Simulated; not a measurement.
# Bi2Cl4Cu2S2, LDA with spin-orbit coupling: a self-consistent calculation at fixed positions

Program: an electronic-structure code (development build), plane waves with its own PAW datasets. The cell is strained, with displaced atoms. It was generated, and needn't be a real material.

## Input

Lengths are in Å, energies in eV and positions fractional. Keys for the starting density, mixing and convergence are left out.

```yaml
crystal:
  lattice:
    - [3.929333, -0.038002, 0.016572]
    - [2.025878, -6.449946, 0.121556]
    - [-0.035895, 0.15232, -8.478215]
  atoms:
    - { symbol: Bi, position: [0.287843, 0.418534, 0.733434] }
    - { symbol: Bi, position: [0.713308, 0.608001, 0.221555] }
    - { symbol: Cl, position: [0.334395, 0.331619, 0.440985] }
    - { symbol: Cl, position: [0.613804, 0.68518, 0.926562] }
    - { symbol: Cl, position: [0.644299, 0.700017, 0.544293] }
    - { symbol: Cl, position: [0.37475, 0.287976, 0.046771] }
    - { symbol: Cu, position: [0.955789, 0.011323, 0.509311] }
    - { symbol: Cu, position: [0.00613, 0.996367, 0.001108] }
    - { symbol: S, position: [0.918672, 0.106151, 0.769193] }
    - { symbol: S, position: [0.000824, 0.85918, 0.260948] }
kpoints:
  mp_grid: { grid: [5, 3, 2], shift: [0.5, 0.0, 0.5] }
magnetization:
  noncollinear: true
  spin_orbit: true
scf:
  occupations: { method: fermi_dirac }
hamiltonian:
  pseudopotentials: { kind: paw_fr }
  xc: lda
basis:
  ecutwfc: 420
```

## Result

- Free energy: -43283.0082 eV per cell, -4328.3008 eV per atom (its zero depends on the PAW datasets)
- Energy extrapolated to zero smearing: -43283.0007 eV per cell
- Valence electrons: 108
- k-points at the start of the run: 15
- Spin: spinor wavefunctions, with every site's spin moment under 0.01 μB

Electrons near each atom are the smooth valence density's integral over a sphere (radii in Å: Bi 1.40, Cl 1.28, Cu 1.40, S 1.32). The spheres may overlap, only waves up to 11 Å⁻¹ are summed, and the values aren't ionic charges.

| Atom | Electrons |
|---|---|
| Bi 1 | 12.68 |
| Bi 2 | 12.86 |
| Cl 3 | 6.19 |
| Cl 4 | 6.20 |
| Cl 5 | 6.16 |
| Cl 6 | 6.16 |
| Cu 7 | 18.41 |
| Cu 8 | 18.51 |
| S 9 | 5.37 |
| S 10 | 5.45 |

Long-wave Fourier components of the smooth valence density, as its integral over the cell times exp(-iG·r), in electrons:

| h k l | d, Å | Re | Im |
|---|---|---|---|
| 0 0 1 | 8.474 | 1.02 | 1.51 |
| 0 1 0 | 6.427 | 13.1 | 1.76 |
| 0 1 -1 | 5.210 | -11.4 | 1.30 |
| 0 1 1 | 5.036 | 12.6 | 2.02 |
| 0 0 2 | 4.237 | 20.0 | -4.53 |
| 1 1 0 | 3.777 | 21.9 | 5.52 |
| 1 0 0 | 3.737 | 21.6 | 4.89 |
| 0 1 -2 | 3.596 | 36.1 | -4.21 |
| 0 1 2 | 3.481 | 36.4 | -1.17 |
| 1 1 -1 | 3.473 | 9.88 | -9.58 |
| 1 1 1 | 3.427 | -7.55 | -2.67 |
| 1 0 1 | 3.423 | 10.5 | -2.56 |
| 1 0 -1 | 3.416 | -11.7 | -2.17 |
| 0 2 0 | 3.213 | 25.0 | -2.46 |

This state isn't known to be the ground state.
